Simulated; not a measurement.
# Cl4Bi2Ag2S, r2SCAN: a self-consistent calculation at fixed positions

Program: an electronic-structure code (development build), plane waves with its own PAW datasets. The cell is a crystal's, with a point defect. It was generated, and needn't be a real material.

## Input

Lengths are in Å, energies in eV and positions fractional. Keys for the starting density, mixing and convergence are left out.

```yaml
crystal:
  lattice:
    - [3.902557, -0.024965, -0.008476]
    - [1.994382, -6.716357, -0.011417]
    - [0.018835, -0.00924, -8.66682]
  atoms:
    - { symbol: Cl, position: [0.340713, 0.331691, 0.456376] }
    - { symbol: Cl, position: [0.618604, 0.708914, 0.945333] }
    - { symbol: Cl, position: [0.649434, 0.710234, 0.546236] }
    - { symbol: Cl, position: [0.34516, 0.299142, 0.04747] }
    - { symbol: Bi, position: [0.301544, 0.433663, 0.769379] }
    - { symbol: Bi, position: [0.745678, 0.568033, 0.232791] }
    - { symbol: Ag, position: [0.975786, 5.0e-06, 0.499441] }
    - { symbol: Ag, position: [0.004116, 0.974098, 0.992843] }
    - { symbol: S, position: [0.928885, 0.178183, 0.731838] }
kpoints:
  mp_grid: { grid: [5, 3, 2], shift: [0.0, 0.0, 0.5] }
magnetization:
  spin_polarized: false
scf:
  occupations: { method: fermi_dirac, width: 0.023 }
  lower_state_search: "off"
hamiltonian:
  pseudopotentials: { kind: paw }
  xc: r2scan
basis:
  ecutwfc: 500
```

## Result

- Free energy: -45274.0491 eV per cell, -5030.4499 eV per atom (its zero depends on the PAW datasets)
- Energy extrapolated to zero smearing: -45274.0491 eV per cell
- Valence electrons: 102
- k-points at the start of the run: 15
- Spin: not polarised

Electrons near each atom are the smooth valence density's integral over a sphere (radii in Å: Cl 1.28, Bi 1.40, Ag 1.40, S 1.32). The spheres may overlap, only waves up to 11 Å⁻¹ are summed, and the values aren't ionic charges.

| Atom | Electrons |
|---|---|
| Cl 1 | 6.21 |
| Cl 2 | 6.27 |
| Cl 3 | 6.21 |
| Cl 4 | 6.25 |
| Bi 5 | 12.66 |
| Bi 6 | 12.56 |
| Ag 7 | 17.94 |
| Ag 8 | 17.88 |
| S 9 | 5.43 |

Long-wave Fourier components of the smooth valence density, as its integral over the cell times exp(-iG·r), in electrons:

| h k l | d, Å | Re | Im |
|---|---|---|---|
| 0 0 1 | 8.667 | 2.22 | 6.46 |
| 0 1 0 | 6.704 | 5.40 | -0.95 |
| 0 1 1 | 5.308 | 5.45 | 5.71 |
| 0 1 -1 | 5.297 | -9.15 | -0.54 |
| 0 0 2 | 4.333 | 22.8 | 1.04 |
| 1 1 0 | 3.760 | 17.0 | 2.80 |
| 1 0 0 | 3.734 | 17.7 | 2.98 |
| 0 1 2 | 3.643 | 38.9 | 5.50 |
| 0 1 -2 | 3.636 | 38.4 | 4.87 |
| 1 1 1 | 3.455 | -11.4 | 5.00 |
| 1 1 -1 | 3.443 | 10.2 | -6.12 |
| 1 0 1 | 3.434 | 10.8 | -2.67 |
| 1 0 -1 | 3.425 | -13.0 | -3.62 |
| 0 2 0 | 3.352 | 23.6 | 3.62 |

This state isn't known to be the ground state.
